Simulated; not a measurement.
# CaSe, r2SCAN: a self-consistent calculation at fixed positions

Program: an electronic-structure code (development build), plane waves with its own PAW datasets. The cell matches entry 9008607 of the Crystallography Open Database, at 1.008 times its volume per atom.

## Input

Lengths are in Å, energies in eV and positions fractional. Keys for the starting density, mixing and convergence are left out.

```yaml
crystal:
  lattice:
    - [0.0, 2.96244, 2.96244]
    - [2.96244, 0.0, 2.96244]
    - [2.96244, 2.96244, 0.0]
  atoms:
    - { symbol: Ca, position: [0.0, 0.0, 0.0] }
    - { symbol: Se, position: [0.5, 0.5, 0.5] }
kpoints:
  mp_grid: { grid: [5, 5, 5], shift: [0.0, 0.0, 0.0] }
magnetization:
  spin_polarized: false
scf:
  occupations: { method: fermi_dirac, width: 0.018 }
  lower_state_search: "off"
hamiltonian:
  pseudopotentials: { kind: paw }
  xc: r2scan
basis:
  ecutwfc: 500
```

## Result

- Free energy: -7304.4462 eV per cell, -3652.2231 eV per atom (its zero depends on the PAW datasets)
- Energy extrapolated to zero smearing: -7304.4462 eV per cell
- Valence electrons: 26
- k-points at the start of the run: 10
- Spin: not polarised

Electrons near each atom are the smooth valence density's integral over a sphere (radii in Å: Ca 1.40, Se 1.40). The spheres may overlap, only waves up to 11 Å⁻¹ are summed, and the values aren't ionic charges.

| Atom | Electrons |
|---|---|
| Ca 1 | 8.36 |
| Se 2 | 15.22 |

Long-wave Fourier components of the smooth valence density, as its integral over the cell times exp(-iG·r), in electrons:

| h k l | d, Å | Re | Im |
|---|---|---|---|
| 1 1 1 | 3.421 | -5.72 | 0.00 |
| 0 0 1 | 3.421 | -5.72 | 0.00 |
| 0 1 0 | 3.421 | -5.72 | 0.00 |
| 1 0 0 | 3.421 | -5.72 | 0.00 |
| 0 1 1 | 2.962 | 16.4 | 0.00 |
| 1 0 1 | 2.962 | 16.4 | 0.00 |
| 1 1 0 | 2.962 | 16.4 | 0.00 |
| 1 1 2 | 2.095 | 11.9 | 0.00 |
| 1 2 1 | 2.095 | 11.9 | 0.00 |
| 1 -1 0 | 2.095 | 11.9 | 0.00 |
| 2 1 1 | 2.095 | 11.9 | 0.00 |
| 0 1 -1 | 2.095 | 11.9 | 0.00 |
| 1 0 -1 | 2.095 | 11.9 | 0.00 |
| 0 1 2 | 1.786 | -3.85 | 0.00 |

This state isn't known to be the ground state.
